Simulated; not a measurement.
# Sb2Pr4, a composed functional +U: a self-consistent calculation at fixed positions

Program: an electronic-structure code (development build), plane waves with its own PAW datasets. The cell is a known structure type with other elements put in, at an estimated volume. It was generated, and needn't be a real material.

## Input

Lengths are in Å, energies in eV and positions fractional. Keys for the starting density, mixing and convergence are left out.

```yaml
crystal:
  lattice:
    - [0.0, 4.931339, 0.0]
    - [4.931339, 0.0, 0.0]
    - [2.46567, 2.46567, -8.616701]
  atoms:
    - { symbol: Sb, position: [0.1322, 0.1322, 0.7356] }
    - { symbol: Pr, position: [0.658, 0.658, 0.684] }
    - { symbol: Pr, position: [0.3238, 0.3238, 0.3524] }
    - { symbol: Pr, position: [0.5, 0.0, 0.0] }
    - { symbol: Pr, position: [0.0, 0.5, 0.0] }
    - { symbol: Sb, position: [0.8549, 0.8549, 0.2902] }
kpoints:
  mp_grid: { grid: [4, 4, 2], shift: [0.5, 0.5, 0.5] }
magnetization:
  spin_polarized: false
scf:
  occupations: { method: fermi_dirac }
hamiltonian:
  pseudopotentials: { kind: paw }
  xc: { exchange: r2scan, correlation: pbe }
  hubbard:
    projectors: all-electron-ortho-atomic
    sites: [{ species: Pr, l: f, u_eff: 2.35 }]
basis:
  ecutwfc: 500
```

## Result

- Free energy: -40785.3803 eV per cell, -6797.5634 eV per atom (its zero depends on the PAW datasets)
- Energy extrapolated to zero smearing: -40785.2337 eV per cell
- Valence electrons: 82
- k-points at the start of the run: 10
- Spin: not polarised

Electrons near each atom are the smooth valence density's integral over a sphere (radii in Å: Sb 1.40, Pr 1.40). The spheres may overlap, only waves up to 11 Å⁻¹ are summed, and the values aren't ionic charges.

| Atom | Electrons |
|---|---|
| Sb 1 | 13.19 |
| Pr 2 | 10.30 |
| Pr 3 | 10.26 |
| Pr 4 | 10.43 |
| Pr 5 | 10.43 |
| Sb 6 | 13.14 |

Eigenvalues of the Hubbard occupation matrices (for one spin):

- Pr 2 4f: 0.01 0.01 0.01 0.02 0.02 0.03 0.99
- Pr 3 4f: 0.01 0.01 0.01 0.03 0.03 0.03 0.99
- Pr 4 4f: 0.01 0.01 0.01 0.02 0.02 0.02 0.99
- Pr 5 4f: 0.01 0.01 0.01 0.02 0.02 0.02 0.99

Long-wave Fourier components of the smooth valence density, as its integral over the cell times exp(-iG·r), in electrons:

| h k l | d, Å | Re | Im |
|---|---|---|---|
| 0 0 1 | 8.617 | 6.84 | 1.73 |
| 0 1 0 | 4.741 | 6.44 | 0.15 |
| 0 1 1 | 4.741 | 6.44 | -0.15 |
| 1 0 0 | 4.741 | 6.44 | 0.15 |
| 1 0 1 | 4.741 | 6.44 | -0.15 |
| 0 0 2 | 4.308 | -12.4 | 5.34 |
| 0 1 -1 | 3.742 | -4.00 | 0.26 |
| 1 0 -1 | 3.742 | -4.00 | 0.26 |
| 0 1 2 | 3.742 | -4.01 | -0.26 |
| 1 0 2 | 3.742 | -4.01 | -0.26 |
| 1 1 1 | 3.487 | 20.1 | 0.00 |
| 1 -1 0 | 3.487 | 20.1 | 0.00 |
| 1 1 0 | 3.232 | -21.5 | -0.97 |
| 1 1 2 | 3.232 | -21.5 | 0.97 |

This state isn't known to be the ground state.
